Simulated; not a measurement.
# Ru4Nd2, PBE: a self-consistent calculation at fixed positions

Program: an electronic-structure code (development build), plane waves with its own PAW datasets. The cell is a known structure type with other elements put in, at an estimated volume. It was generated, and needn't be a real material.

## Input

Lengths are in Å, energies in eV and positions fractional. Keys for the starting density, mixing and convergence are left out.

```yaml
crystal:
  lattice:
    - [0.0, 3.842035, 3.842035]
    - [3.842035, 0.0, 3.842035]
    - [3.842035, 3.842035, 0.0]
  atoms:
    - { symbol: Ru, position: [0.625, 0.625, 0.625] }
    - { symbol: Ru, position: [0.125, 0.625, 0.625] }
    - { symbol: Ru, position: [0.625, 0.625, 0.125] }
    - { symbol: Ru, position: [0.625, 0.125, 0.625] }
    - { symbol: Nd, position: [0.0, 0.0, 0.0] }
    - { symbol: Nd, position: [0.25, 0.25, 0.25] }
kpoints:
  mp_grid: { grid: [4, 4, 4], shift: [0.0, 0.0, 0.0] }
magnetization:
  spin_polarized: false
scf:
  occupations: { method: fermi_dirac }
  lower_state_search: "off"
hamiltonian:
  pseudopotentials: { kind: paw }
  xc: pbe
basis:
  ecutwfc: 420
```

## Result

- Free energy: -38175.1941 eV per cell, -6362.5324 eV per atom (its zero depends on the PAW datasets)
- Energy extrapolated to zero smearing: -38174.6785 eV per cell
- Valence electrons: 92
- k-points at the start of the run: 8
- Spin: not polarised

Electrons near each atom are the smooth valence density's integral over a sphere (radii in Å: Ru 1.40, Nd 1.40). The spheres may overlap, only waves up to 11 Å⁻¹ are summed, and the values aren't ionic charges.

| Atom | Electrons |
|---|---|
| Ru 1 | 15.13 |
| Ru 2 | 15.13 |
| Ru 3 | 15.13 |
| Ru 4 | 15.13 |
| Nd 5 | 11.64 |
| Nd 6 | 11.64 |

Long-wave Fourier components of the smooth valence density, as its integral over the cell times exp(-iG·r), in electrons:

| h k l | d, Å | Re | Im |
|---|---|---|---|
| 0 0 1 | 4.436 | -8.20 | 8.20 |
| 0 1 0 | 4.436 | -8.20 | 8.20 |
| 1 0 0 | 4.436 | -8.20 | 8.20 |
| 1 1 1 | 4.436 | -8.20 | -8.20 |
| 0 1 -1 | 2.717 | 11.2 | 0.00 |
| 1 0 -1 | 2.717 | 11.2 | 0.00 |
| 1 1 2 | 2.717 | 11.2 | 0.00 |
| 1 2 1 | 2.717 | 11.2 | 0.00 |
| 1 -1 0 | 2.717 | 11.2 | 0.00 |
| 2 1 1 | 2.717 | 11.2 | 0.00 |
| 0 1 2 | 2.317 | 14.5 | 14.5 |
| 0 2 1 | 2.317 | 14.5 | 14.5 |
| 1 0 2 | 2.317 | 14.5 | 14.5 |
| 1 2 2 | 2.317 | 14.5 | -14.5 |

This state isn't known to be the ground state.
